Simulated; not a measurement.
# BeS3CO, a composed functional: a self-consistent calculation at fixed positions

Program: an electronic-structure code (development build), plane waves with its own PAW datasets. The system is an isolated atom, molecule or cluster in a periodic box.

## Input

Lengths are in Å, energies in eV and positions fractional. Keys for the starting density, mixing and convergence are left out.

```yaml
crystal:
  lattice:
    - [11.030806, 0.0, 0.0]
    - [0.0, 11.785665, 0.0]
    - [0.0, 0.0, 11.501635]
  atoms:
    - { symbol: Be, position: [0.479773395, 0.431750379, 0.504938147] }
    - { symbol: S, position: [0.621818667, 0.360221569, 0.514568023] }
    - { symbol: S, position: [0.378181333, 0.35395922, 0.550529928] }
    - { symbol: S, position: [0.461569422, 0.472156926, 0.36270018] }
    - { symbol: C, position: [0.500105462, 0.563479036, 0.57805761] }
    - { symbol: O, position: [0.49584957, 0.64604078, 0.63729982] }
kpoints:
  mp_grid: { grid: [1, 1, 1], shift: [0.0, 0.0, 0.0] }
magnetization:
  spin_polarized: false
scf:
  occupations: { method: fermi_dirac }
  lower_state_search: "off"
hamiltonian:
  pseudopotentials: { kind: paw }
  xc: { exchange: { slater: 0.75, b88: 0.25 }, correlation: pbe }
basis:
  ecutwfc: 420
```

## Result

- Free energy: -3468.7943 eV per cell, -578.1324 eV per atom (its zero depends on the PAW datasets)
- Energy extrapolated to zero smearing: -3468.6489 eV per cell
- Valence electrons: 30
- k-points at the start of the run: 1
- Spin: not polarised

Electrons near each atom are the smooth valence density's integral over a sphere (radii in Å: Be 1.31, S 1.32, C 1.06, O 0.95). The spheres may overlap, only waves up to 11 Å⁻¹ are summed, and the values aren't ionic charges.

| Atom | Electrons |
|---|---|
| Be 1 | 4.93 |
| S 2 | 5.08 |
| S 3 | 5.30 |
| S 4 | 5.14 |
| C 5 | 4.54 |
| O 6 | 5.86 |

Long-wave Fourier components of the smooth valence density, as its integral over the cell times exp(-iG·r), in electrons:

| h k l | d, Å | Re | Im |
|---|---|---|---|
| 0 1 0 | 11.786 | -21.3 | -4.56 |
| 0 0 1 | 11.502 | -23.7 | 4.23 |
| 1 0 0 | 11.031 | -25.1 | -1.73 |
| 0 1 1 | 8.232 | 13.4 | 3.73 |
| 0 1 -1 | 8.232 | 19.8 | 6.87 |
| 1 1 0 | 8.054 | 17.9 | 3.14 |
| 1 -1 0 | 8.054 | 18.5 | -0.29 |
| 1 0 1 | 7.961 | 19.4 | -2.71 |
| 1 0 -1 | 7.961 | 19.4 | 4.65 |
| 1 1 1 | 6.597 | -9.93 | -2.51 |
| 1 1 -1 | 6.597 | -17.7 | -4.47 |
| 1 -1 1 | 6.597 | -17.2 | 3.62 |
| 1 -1 -1 | 6.597 | -10.9 | 0.16 |
| 0 2 0 | 5.893 | 4.18 | 4.47 |

This state isn't known to be the ground state.
